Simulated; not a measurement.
# CSn, PBE: a self-consistent calculation at fixed positions

Program: an electronic-structure code (development build), plane waves with its own PAW datasets. The system is an isolated atom, molecule or cluster in a periodic box.

## Input

Lengths are in Å, energies in eV and positions fractional. Keys for the starting density, mixing and convergence are left out.

```yaml
crystal:
  lattice:
    - [12.084623, 0.0, 0.0]
    - [0.0, 12.084623, 0.0]
    - [0.0, 0.0, 12.084623]
  atoms:
    - { symbol: C, position: [0.5, 0.5, 0.412512095], spin: 2.0 }
    - { symbol: Sn, position: [0.5, 0.5, 0.587487905] }
kpoints:
  mp_grid: { grid: [1, 1, 1], shift: [0.0, 0.0, 0.0] }
magnetization:
  spin_polarized: true
scf:
  occupations: { method: gaussian, width: 0.162 }
hamiltonian:
  pseudopotentials: { kind: paw }
  xc: pbe
basis:
  ecutwfc: 420
```

## Result

- Free energy: -6267.7157 eV per cell, -3133.8578 eV per atom (its zero depends on the PAW datasets)
- Energy extrapolated to zero smearing: -6267.6699 eV per cell
- Valence electrons: 18
- k-points at the start of the run: 1
- Spin: collinear
- Total spin moment of the cell: about 2.0 μB

Electrons near each atom are the smooth valence density's integral over a sphere (radii in Å: C 1.06, Sn 1.40). The spheres may overlap, only waves up to 11 Å⁻¹ are summed, and the values aren't ionic charges. The spin moments are the program's own, from other spheres that don't overlap.

| Atom | Electrons | Spin moment, μB |
|---|---|---|
| C 1 | 3.17 | 1.10 |
| Sn 2 | 12.12 | 0.04 |

Long-wave Fourier components of the smooth valence density, as its integral over the cell times exp(-iG·r), in electrons:

| h k l | d, Å | Re | Im |
|---|---|---|---|
| 0 0 1 | 12.085 | -14.7 | 4.74 |
| 0 1 0 | 12.085 | -17.3 | 0.00 |
| 1 0 0 | 12.085 | -17.3 | 0.00 |
| 0 1 1 | 8.545 | 14.1 | -4.58 |
| 0 1 -1 | 8.545 | 14.1 | 4.58 |
| 1 0 1 | 8.545 | 14.1 | -4.58 |
| 1 0 -1 | 8.545 | 14.1 | 4.58 |
| 1 1 0 | 8.545 | 16.6 | 0.00 |
| 1 -1 0 | 8.545 | 16.6 | 0.00 |
| 1 1 1 | 6.977 | -13.6 | 4.43 |
| 1 1 -1 | 6.977 | -13.6 | -4.43 |
| 1 -1 1 | 6.977 | -13.6 | 4.43 |
| 1 -1 -1 | 6.977 | -13.6 | -4.43 |
| 0 0 2 | 6.042 | 7.02 | -7.22 |

This state isn't known to be the ground state.
